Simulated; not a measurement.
# Si4Sc4Pt4, r2SCAN: a self-consistent calculation at fixed positions

Program: an electronic-structure code (development build), plane waves with its own PAW datasets. The cell is a known structure type with other elements put in, at an estimated volume. It was generated, and needn't be a real material.

## Input

Lengths are in Å, energies in eV and positions fractional. Keys for the starting density, mixing and convergence are left out.

```yaml
crystal:
  lattice:
    - [6.651316, 0.0, 0.0]
    - [0.0, 3.943665, 0.0]
    - [0.0, 0.0, 7.623267]
  atoms:
    - { symbol: Si, position: [0.7573, 0.25, 0.6223] }
    - { symbol: Si, position: [0.7427, 0.75, 0.1223] }
    - { symbol: Si, position: [0.2573, 0.25, 0.8777] }
    - { symbol: Si, position: [0.2427, 0.75, 0.3777] }
    - { symbol: Sc, position: [0.0257, 0.25, 0.1779] }
    - { symbol: Sc, position: [0.4743, 0.75, 0.6779] }
    - { symbol: Sc, position: [0.5257, 0.25, 0.3221] }
    - { symbol: Sc, position: [0.9743, 0.75, 0.8221] }
    - { symbol: Pt, position: [0.1448, 0.25, 0.5631] }
    - { symbol: Pt, position: [0.3552, 0.75, 0.0631] }
    - { symbol: Pt, position: [0.6448, 0.25, 0.9369] }
    - { symbol: Pt, position: [0.8552, 0.75, 0.4369] }
kpoints:
  mp_grid: { grid: [3, 5, 3], shift: [0.0, 0.5, 0.5] }
magnetization:
  spin_polarized: false
scf:
  occupations: { method: fermi_dirac }
  lower_state_search: "off"
hamiltonian:
  pseudopotentials: { kind: paw }
  xc: r2scan
basis:
  ecutwfc: 500
```

## Result

- Free energy: -61280.2961 eV per cell, -5106.6913 eV per atom (its zero depends on the PAW datasets)
- Energy extrapolated to zero smearing: -61280.1637 eV per cell
- Valence electrons: 132
- k-points at the start of the run: 12
- Spin: not polarised

Electrons near each atom are the smooth valence density's integral over a sphere (radii in Å: Si 1.40, Sc 1.40, Pt 1.40). The spheres may overlap, only waves up to 11 Å⁻¹ are summed, and the values aren't ionic charges.

| Atom | Electrons |
|---|---|
| Si 1 | 3.68 |
| Si 2 | 3.68 |
| Si 3 | 3.68 |
| Si 4 | 3.68 |
| Sc 5 | 9.56 |
| Sc 6 | 9.56 |
| Sc 7 | 9.56 |
| Sc 8 | 9.56 |
| Pt 9 | 17.17 |
| Pt 10 | 17.17 |
| Pt 11 | 17.17 |
| Pt 12 | 17.17 |

Long-wave Fourier components of the smooth valence density, as its integral over the cell times exp(-iG·r), in electrons:

| h k l | d, Å | Re | Im |
|---|---|---|---|
| 1 0 1 | 5.012 | -18.9 | 0.00 |
| 1 0 -1 | 5.012 | -18.9 | 0.00 |
| 0 0 2 | 3.812 | 18.4 | 0.00 |
| 0 1 1 | 3.503 | -2.03 | 0.00 |
| 0 1 -1 | 3.503 | 2.03 | 0.00 |
| 2 0 0 | 3.326 | 8.62 | 0.00 |
| 1 0 2 | 3.307 | -24.6 | 0.00 |
| 1 0 -2 | 3.307 | 24.6 | 0.00 |
| 1 1 1 | 3.099 | 27.4 | 0.00 |
| 1 1 -1 | 3.099 | 27.4 | 0.00 |
| 1 -1 1 | 3.099 | -27.4 | 0.00 |
| 1 -1 -1 | 3.099 | -27.4 | 0.00 |
| 2 0 1 | 3.048 | 9.00 | 0.00 |
| 2 0 -1 | 3.048 | -9.00 | 0.00 |

This state isn't known to be the ground state.
